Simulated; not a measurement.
# Hg4Sn6Br2, r2SCAN: a self-consistent calculation at fixed positions

Program: an electronic-structure code (development build), plane waves with its own PAW datasets. The cell is disordered. It was generated, and needn't be a real material.

## Input

Lengths are in Å, energies in eV and positions fractional. Keys for the starting density, mixing and convergence are left out.

```yaml
crystal:
  lattice:
    - [7.046389, -0.525874, 0.654278]
    - [-0.647914, 8.292294, -0.177242]
    - [1.077245, 1.292148, 6.501017]
  atoms:
    - { symbol: Hg, position: [0.213278, 0.281961, 0.983397] }
    - { symbol: Hg, position: [0.368745, 0.976175, 0.821115] }
    - { symbol: Hg, position: [0.59199, 0.172375, 0.093735] }
    - { symbol: Hg, position: [0.192334, 0.970049, 0.413393] }
    - { symbol: Sn, position: [0.804106, 0.897531, 0.800559] }
    - { symbol: Sn, position: [0.432533, 0.632761, 0.677675] }
    - { symbol: Sn, position: [0.482907, 0.60442, 0.153062] }
    - { symbol: Sn, position: [0.748439, 0.224395, 0.496203] }
    - { symbol: Sn, position: [0.779912, 0.879021, 0.295768] }
    - { symbol: Sn, position: [0.848044, 0.513381, 0.791139] }
    - { symbol: Br, position: [0.055895, 0.646178, 0.114295] }
    - { symbol: Br, position: [0.174487, 0.357879, 0.531363] }
kpoints:
  mp_grid: { grid: [3, 3, 3], shift: [0.0, 0.5, 0.0] }
magnetization:
  spin_polarized: false
scf:
  occupations: { method: fermi_dirac }
  lower_state_search: "off"
hamiltonian:
  pseudopotentials: { kind: paw }
  xc: r2scan
basis:
  ecutwfc: 500
```

## Result

- Free energy: -97127.3162 eV per cell, -8093.9430 eV per atom (its zero depends on the PAW datasets)
- Energy extrapolated to zero smearing: -97127.2277 eV per cell
- Valence electrons: 178
- k-points at the start of the run: 14
- Spin: not polarised

Electrons near each atom are the smooth valence density's integral over a sphere (radii in Å: Hg 1.40, Sn 1.40, Br 1.40). The spheres may overlap, only waves up to 11 Å⁻¹ are summed, and the values aren't ionic charges.

| Atom | Electrons |
|---|---|
| Hg 1 | 18.51 |
| Hg 2 | 18.52 |
| Hg 3 | 18.52 |
| Hg 4 | 18.50 |
| Sn 5 | 12.07 |
| Sn 6 | 12.03 |
| Sn 7 | 12.02 |
| Sn 8 | 11.97 |
| Sn 9 | 12.04 |
| Sn 10 | 12.00 |
| Br 11 | 6.04 |
| Br 12 | 6.05 |

Long-wave Fourier components of the smooth valence density, as its integral over the cell times exp(-iG·r), in electrons:

| h k l | d, Å | Re | Im |
|---|---|---|---|
| 0 1 0 | 8.051 | 24.1 | -6.15 |
| 1 0 0 | 6.762 | -18.6 | -5.61 |
| 0 0 1 | 6.393 | 16.7 | 8.37 |
| 1 -1 0 | 5.772 | 1.49 | -2.83 |
| 0 1 1 | 5.588 | -14.9 | -18.5 |
| 1 0 1 | 5.417 | -11.7 | -4.90 |
| 1 1 0 | 4.736 | -8.03 | -2.89 |
| 0 1 -1 | 4.576 | -2.92 | -5.54 |
| 1 1 1 | 4.521 | -10.2 | -1.20 |
| 1 -1 1 | 4.468 | 1.99 | -9.28 |
| 1 0 -1 | 4.131 | -19.1 | -4.29 |
| 1 -1 -1 | 4.121 | 2.95 | 7.64 |
| 0 2 0 | 4.026 | 9.33 | -1.34 |
| 1 -2 0 | 3.807 | -1.17 | -42.1 |

This state isn't known to be the ground state.
